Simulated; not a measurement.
# Zn6Ge3La2, a composed functional: a self-consistent calculation at fixed positions

Program: an electronic-structure code (development build), plane waves with its own PAW datasets. The cell is strained, with displaced atoms. It was generated, and needn't be a real material.

## Input

Lengths are in Å, energies in eV and positions fractional. Keys for the starting density, mixing and convergence are left out.

```yaml
crystal:
  lattice:
    - [7.699366, -0.004265, -0.027588]
    - [-3.853376, 6.644228, 0.027205]
    - [-0.014851, 0.008336, 4.152318]
  atoms:
    - { symbol: Zn, position: [0.186492, 0.997496, 0.98339] }
    - { symbol: Zn, position: [0.803255, 0.808807, 0.00262] }
    - { symbol: Zn, position: [0.993672, 0.184987, 0.9897] }
    - { symbol: Ge, position: [0.386536, 0.016308, 0.472093] }
    - { symbol: Ge, position: [0.612128, 0.617078, 0.503009] }
    - { symbol: Ge, position: [0.998099, 0.390685, 0.479645] }
    - { symbol: La, position: [0.33064, 0.667216, 0.992102] }
    - { symbol: La, position: [0.669821, 0.334897, 0.024329] }
    - { symbol: Zn, position: [0.703792, 0.99228, 0.493292] }
    - { symbol: Zn, position: [0.309976, 0.304291, 0.498492] }
    - { symbol: Zn, position: [0.997926, 0.716232, 0.496345] }
kpoints:
  mp_grid: { grid: [3, 3, 4], shift: [0.5, 0.0, 0.5] }
magnetization:
  spin_polarized: false
scf:
  occupations: { method: fermi_dirac }
  lower_state_search: "off"
hamiltonian:
  pseudopotentials: { kind: paw }
  xc: { exchange: rpbe, correlation: pbe }
basis:
  ecutwfc: 420
```

## Result

- Free energy: -45372.7644 eV per cell, -4124.7968 eV per atom (its zero depends on the PAW datasets)
- Energy extrapolated to zero smearing: -45372.7387 eV per cell
- Valence electrons: 136
- k-points at the start of the run: 18
- Spin: not polarised

Electrons near each atom are the smooth valence density's integral over a sphere (radii in Å: Zn 1.40, Ge 1.40, La 1.40). The spheres may overlap, only waves up to 11 Å⁻¹ are summed, and the values aren't ionic charges.

| Atom | Electrons |
|---|---|
| Zn 1 | 11.42 |
| Zn 2 | 11.45 |
| Zn 3 | 11.39 |
| Ge 4 | 13.18 |
| Ge 5 | 13.22 |
| Ge 6 | 13.12 |
| La 7 | 8.25 |
| La 8 | 8.26 |
| Zn 9 | 11.24 |
| Zn 10 | 11.29 |
| Zn 11 | 11.23 |

Long-wave Fourier components of the smooth valence density, as its integral over the cell times exp(-iG·r), in electrons:

| h k l | d, Å | Re | Im |
|---|---|---|---|
| 1 -1 0 | 6.664 | 10.4 | -1.02 |
| 1 0 0 | 6.658 | 7.64 | 1.23 |
| 0 1 0 | 6.642 | 8.94 | 0.46 |
| 0 0 1 | 4.152 | -21.4 | -3.11 |
| 2 -1 0 | 3.850 | -20.0 | 13.2 |
| 1 -2 0 | 3.840 | -13.9 | -15.7 |
| 1 1 0 | 3.837 | -16.3 | -11.0 |
| 1 -1 -1 | 3.537 | 11.2 | -1.75 |
| 1 0 -1 | 3.530 | 12.2 | -0.95 |
| 0 1 1 | 3.527 | 11.2 | 0.38 |
| 1 0 1 | 3.517 | 14.0 | 1.05 |
| 0 1 -1 | 3.514 | 13.7 | 0.07 |
| 1 -1 1 | 3.511 | 9.45 | 4.79 |
| 2 -2 0 | 3.332 | -3.91 | -0.06 |

This state isn't known to be the ground state.
